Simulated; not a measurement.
# Co2Cu2O8Li2, PBE +U: a self-consistent calculation at fixed positions

Program: an electronic-structure code (development build), plane waves with its own PAW datasets. The cell is a known structure type with other elements put in, at an estimated volume. It was generated, and needn't be a real material.

## Input

Lengths are in Å, energies in eV and positions fractional. Keys for the starting density, mixing and convergence are left out.

```yaml
crystal:
  lattice:
    - [2.72849257, 4.17507831, 0.0]
    - [2.72849257, -4.17507831, 0.0]
    - [0.0, 0.0, -6.04822256]
  atoms:
    - { symbol: Co, position: [0.851, 0.149, 0.75], spin: 3.0 }
    - { symbol: Co, position: [0.149, 0.851, 0.25], spin: 3.0 }
    - { symbol: Cu, position: [0.5, 0.5, 0.0], spin: 1.0 }
    - { symbol: Cu, position: [0.5, 0.5, 0.5], spin: 1.0 }
    - { symbol: O, position: [0.7335, 0.7717, 0.75] }
    - { symbol: O, position: [0.2665, 0.2283, 0.25] }
    - { symbol: O, position: [0.7717, 0.7335, 0.25] }
    - { symbol: O, position: [0.2283, 0.2665, 0.75] }
    - { symbol: O, position: [0.2584, 0.7416, 0.4686] }
    - { symbol: O, position: [0.7416, 0.2584, 0.9686] }
    - { symbol: O, position: [0.7416, 0.2584, 0.5314] }
    - { symbol: O, position: [0.2584, 0.7416, 0.0314] }
    - { symbol: Li, position: [0.1641, 0.8359, 0.75] }
    - { symbol: Li, position: [0.8359, 0.1641, 0.25] }
kpoints:
  mp_grid: { grid: [4, 4, 3], shift: [0.0, 0.0, 0.0] }
magnetization:
  spin_polarized: true
scf:
  occupations: { method: fermi_dirac }
hamiltonian:
  pseudopotentials: { kind: paw }
  xc: pbe
  hubbard:
    projectors: all-electron-ortho-atomic
    sites:
      - { species: Co, l: d, u_eff: 1.82 }
      - { species: Cu, l: d, u_eff: 3.76 }
basis:
  ecutwfc: 420
```

## Result

- Free energy: -28438.4929 eV per cell, -2031.3209 eV per atom (its zero depends on the PAW datasets)
- Energy extrapolated to zero smearing: -28438.3789 eV per cell
- Valence electrons: 126
- k-points at the start of the run: 14
- Spin: collinear
- Total spin moment of the cell: about -0.9 μB

Electrons near each atom are the smooth valence density's integral over a sphere (radii in Å: Co 1.39, Cu 1.40, O 0.95, Li 1.40). The spheres may overlap, only waves up to 11 Å⁻¹ are summed, and the values aren't ionic charges. The spin moments are the program's own, from other spheres that don't overlap.

| Atom | Electrons | Spin moment, μB |
|---|---|---|
| Co 1 | 19.58 | -0.04 |
| Co 2 | 19.58 | -0.04 |
| Cu 3 | 18.93 | -0.19 |
| Cu 4 | 18.93 | -0.19 |
| O 5 | 5.66 | -0.05 |
| O 6 | 5.66 | -0.05 |
| O 7 | 5.66 | -0.05 |
| O 8 | 5.66 | -0.05 |
| O 9 | 5.74 | -0.04 |
| O 10 | 5.74 | -0.04 |
| O 11 | 5.74 | -0.04 |
| O 12 | 5.74 | -0.04 |
| Li 13 | 3.74 | 0.00 |
| Li 14 | 3.74 | 0.00 |

Long-wave Fourier components of the smooth valence density, as its integral over the cell times exp(-iG·r), in electrons:

| h k l | d, Å | Re | Im |
|---|---|---|---|
| 0 1 0 | 4.568 | -14.5 | 0.00 |
| 1 0 0 | 4.568 | -14.5 | 0.00 |
| 1 -1 0 | 4.175 | 21.5 | 0.00 |
| 0 1 1 | 3.645 | 22.0 | 0.00 |
| 0 1 -1 | 3.645 | -22.0 | 0.00 |
| 1 0 1 | 3.645 | -22.0 | 0.00 |
| 1 0 -1 | 3.645 | 22.0 | 0.00 |
| 1 -1 1 | 3.436 | -25.6 | 0.00 |
| 1 -1 -1 | 3.436 | 25.6 | 0.00 |
| 0 0 2 | 3.024 | -0.79 | 0.00 |
| 1 1 0 | 2.728 | 54.6 | 0.00 |
| 0 1 2 | 2.522 | -42.8 | 0.00 |
| 0 1 -2 | 2.522 | -42.8 | 0.00 |
| 1 0 2 | 2.522 | -42.8 | 0.00 |

This state isn't known to be the ground state.
